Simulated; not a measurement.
# ZnCl2, r2SCAN: a self-consistent calculation at fixed positions

Program: an electronic-structure code (development build), plane waves with its own PAW datasets. The cell is strained, with displaced atoms. It was generated, and needn't be a real material.

## Input

Lengths are in Å, energies in eV and positions fractional. Keys for the starting density, mixing and convergence are left out.

```yaml
crystal:
  lattice:
    - [1.124273, -1.609674, -3.12894]
    - [-0.022329, 1.910749, -3.11545]
    - [5.136958, 1.527271, 3.122521]
  atoms:
    - { symbol: Zn, position: [0.982314, 0.998005, 0.013991] }
    - { symbol: Cl, position: [0.279838, 0.272118, 0.747384] }
    - { symbol: Cl, position: [0.787563, 0.713222, 0.234626] }
kpoints:
  mp_grid: { grid: [6, 6, 3], shift: [0.5, 0.0, 0.5] }
magnetization:
  spin_polarized: false
scf:
  occupations: { method: fermi_dirac, width: 0.0313 }
  lower_state_search: "off"
hamiltonian:
  pseudopotentials: { kind: paw }
  xc: r2scan
basis:
  ecutwfc: 500
```

## Result

- Free energy: -5496.5298 eV per cell, -1832.1766 eV per atom (its zero depends on the PAW datasets)
- Energy extrapolated to zero smearing: -5496.5298 eV per cell
- Valence electrons: 26
- k-points at the start of the run: 54
- Spin: not polarised

Electrons near each atom are the smooth valence density's integral over a sphere (radii in Å: Zn 1.40, Cl 1.28). The spheres may overlap, only waves up to 11 Å⁻¹ are summed, and the values aren't ionic charges.

| Atom | Electrons |
|---|---|
| Zn 1 | 10.97 |
| Cl 2 | 6.19 |
| Cl 3 | 6.24 |

Long-wave Fourier components of the smooth valence density, as the integral over the cell of the density times exp(-iG·r), in electrons:

| h k l | d, Å | Re | Im |
|---|---|---|---|
| 0 0 1 | 5.832 | 11.0 | -0.83 |
| 1 0 0 | 3.175 | 8.70 | 0.91 |
| 1 1 -1 | 3.122 | 9.17 | 1.60 |
| 0 1 0 | 3.117 | 7.11 | 0.04 |
| 0 1 -1 | 3.010 | 1.34 | 0.92 |
| 1 0 -1 | 2.994 | 1.47 | 3.54 |
| 1 1 0 | 2.985 | 1.52 | 2.19 |
| 0 0 2 | 2.916 | 1.52 | -2.21 |
| 1 0 1 | 2.619 | 13.3 | -0.69 |
| 1 1 -2 | 2.567 | 12.5 | 0.82 |
| 0 1 1 | 2.546 | 12.7 | -0.06 |
| 0 1 -2 | 2.380 | 7.58 | 1.35 |
| 1 1 1 | 2.352 | 6.29 | 0.39 |
| 1 0 -2 | 2.340 | 6.39 | 2.26 |

This state isn't known to be the ground state.
